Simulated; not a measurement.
# Sb8Th6, PBE: a self-consistent calculation at fixed positions

Program: an electronic-structure code (development build), plane waves with its own PAW datasets. The cell matches entry 1539045 of the Crystallography Open Database, at 1.002 times its volume per atom.

## Input

Lengths are in Å, energies in eV and positions fractional. Keys for the starting density, mixing and convergence are left out.

```yaml
crystal:
  lattice:
    - [-4.695961, 4.695961, 4.695961]
    - [4.695961, -4.695961, 4.695961]
    - [4.695961, 4.695961, -4.695961]
  atoms:
    - { symbol: Sb, position: [0.166, 0.166, 0.166] }
    - { symbol: Sb, position: [0.834, 0.5, 0.0] }
    - { symbol: Sb, position: [0.5, 0.0, 0.334] }
    - { symbol: Sb, position: [0.0, 0.834, 0.5] }
    - { symbol: Sb, position: [0.334, 0.5, 0.0] }
    - { symbol: Sb, position: [0.666, 0.666, 0.666] }
    - { symbol: Sb, position: [0.0, 0.334, 0.5] }
    - { symbol: Sb, position: [0.5, 0.0, 0.834] }
    - { symbol: Th, position: [0.25, 0.625, 0.375] }
    - { symbol: Th, position: [0.375, 0.25, 0.625] }
    - { symbol: Th, position: [0.75, 0.875, 0.125] }
    - { symbol: Th, position: [0.125, 0.75, 0.875] }
    - { symbol: Th, position: [0.625, 0.375, 0.25] }
    - { symbol: Th, position: [0.875, 0.125, 0.75] }
kpoints:
  mp_grid: { grid: [3, 3, 3], shift: [0.5, 0.5, 0.5] }
magnetization:
  spin_polarized: false
scf:
  occupations: { method: fermi_dirac }
  lower_state_search: "off"
hamiltonian:
  pseudopotentials: { kind: paw }
  xc: pbe
basis:
  ecutwfc: 420
```

## Result

- Free energy: -131290.9113 eV per cell, -9377.9222 eV per atom (its zero depends on the PAW datasets)
- Energy extrapolated to zero smearing: -131290.8732 eV per cell
- Valence electrons: 192
- k-points at the start of the run: 4
- Spin: not polarised

Electrons near each atom are the smooth valence density's integral over a sphere (radii in Å: Sb 1.40, Th 1.40). The spheres may overlap, only waves up to 11 Å⁻¹ are summed, and the values aren't ionic charges.

| Atom | Electrons |
|---|---|
| Sb 1 | 13.29 |
| Sb 2 | 13.29 |
| Sb 3 | 13.29 |
| Sb 4 | 13.29 |
| Sb 5 | 13.29 |
| Sb 6 | 13.29 |
| Sb 7 | 13.29 |
| Sb 8 | 13.29 |
| Th 9 | 8.51 |
| Th 10 | 8.51 |
| Th 11 | 8.51 |
| Th 12 | 8.51 |
| Th 13 | 8.51 |
| Th 14 | 8.51 |

Long-wave Fourier components of the smooth valence density, as its integral over the cell times exp(-iG·r), in electrons:

| h k l | d, Å | Re | Im |
|---|---|---|---|
| 0 1 1 | 3.834 | -20.4 | -2.47 |
| 0 1 -2 | 3.834 | -20.4 | -2.47 |
| 0 2 -1 | 3.834 | 20.4 | -2.47 |
| 1 0 1 | 3.834 | -20.4 | -2.47 |
| 1 0 -2 | 3.834 | 20.4 | 2.47 |
| 1 1 0 | 3.834 | -20.4 | -2.47 |
| 1 1 -2 | 3.834 | 20.4 | 2.47 |
| 1 -2 0 | 3.834 | -20.4 | -2.47 |
| 1 -2 1 | 3.834 | 20.4 | 2.47 |
| 2 0 -1 | 3.834 | -20.4 | 2.47 |
| 2 -1 0 | 3.834 | 20.4 | -2.47 |
| 2 -1 -1 | 3.834 | 20.4 | -2.47 |
| 0 0 2 | 3.321 | 10.5 | 0.00 |
| 0 2 0 | 3.321 | 10.5 | 0.00 |

This state isn't known to be the ground state.
